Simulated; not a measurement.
# ErMg, r2SCAN +U with spin-orbit coupling: a self-consistent calculation at fixed positions

Program: an electronic-structure code (development build), plane waves with its own PAW datasets. The cell matches entry 1524576 of the Crystallography Open Database, at 0.976 times its volume per atom.

## Input

Lengths are in Å, energies in eV and positions fractional. Keys for the starting density, mixing and convergence are left out.

```yaml
crystal:
  lattice:
    - [3.725176, 0.0, 0.0]
    - [0.0, 3.725176, 0.0]
    - [0.0, 0.0, 3.725176]
  atoms:
    - { symbol: Er, position: [0.0, 0.0, 0.0], spin: 3, spin_axis: [1.0, 0.0, 0.0] }
    - { symbol: Mg, position: [0.5, 0.5, 0.5] }
kpoints:
  mp_grid: { grid: [5, 5, 5], shift: [0.0, 0.0, 0.0] }
magnetization:
  noncollinear: true
  spin_orbit: true
scf:
  occupations: { method: fermi_dirac }
hamiltonian:
  pseudopotentials: { kind: paw_fr }
  xc: r2scan
  hubbard:
    projectors: all-electron-ortho-atomic
    sites: [{ species: Er, l: f, u_eff: 3.13 }]
basis:
  ecutwfc: 500
```

## Result

- Free energy: -14004.0503 eV per cell, -7002.0251 eV per atom (its zero depends on the PAW datasets)
- Energy extrapolated to zero smearing: -14004.0197 eV per cell
- Valence electrons: 32
- k-points at the start of the run: 125 (the crystal's symmetry wasn't imposed)
- Spin: spinor wavefunctions
- Total spin moment of the cell: about (3.3, 0.0, 0.0) μB

Electrons near each atom are the smooth valence density's integral over a sphere (radii in Å: Er 1.40, Mg 1.40). The spheres may overlap, only waves up to 11 Å⁻¹ are summed, and the values aren't ionic charges. The spin moments are the program's own, under a smooth weight round each atom that overlaps its neighbours', so an atom can show some of a neighbour's spin and they needn't add up to the total.

| Atom | Electrons | Spin moment (x, y, z), μB |
|---|---|---|
| Er 1 | 19.75 | 2.98, 0.00, 0.00 |
| Mg 2 | 9.00 | 0.01, 0.00, 0.00 |

Eigenvalues of the Hubbard occupation matrices (spin and orbital together):

- Er 1 4f: 0.01 0.01 0.01 1.00 1.00 1.00 1.00 1.00 1.00 1.00 1.00 1.00 1.00 1.00

Long-wave Fourier components of the smooth valence density, as its integral over the cell times exp(-iG·r), in electrons:

| h k l | d, Å | Re | Im |
|---|---|---|---|
| 0 0 1 | 3.725 | 8.39 | 0.00 |
| 0 1 0 | 3.725 | 8.39 | 0.00 |
| 1 0 0 | 3.725 | 8.39 | 0.00 |
| 0 1 1 | 2.634 | 19.7 | 0.00 |
| 0 1 -1 | 2.634 | 19.7 | 0.00 |
| 1 0 1 | 2.634 | 19.7 | 0.00 |
| 1 0 -1 | 2.634 | 19.7 | 0.00 |
| 1 1 0 | 2.634 | 19.7 | 0.00 |
| 1 -1 0 | 2.634 | 19.7 | 0.00 |
| 1 1 1 | 2.151 | 5.02 | 0.00 |
| 1 1 -1 | 2.151 | 5.02 | 0.00 |
| 1 -1 1 | 2.151 | 5.02 | 0.00 |
| 1 -1 -1 | 2.151 | 5.02 | 0.00 |
| 0 0 2 | 1.863 | 14.9 | 0.00 |

This state isn't known to be the ground state. An open f shell has many self-consistent states, and a run often ends in a higher one.
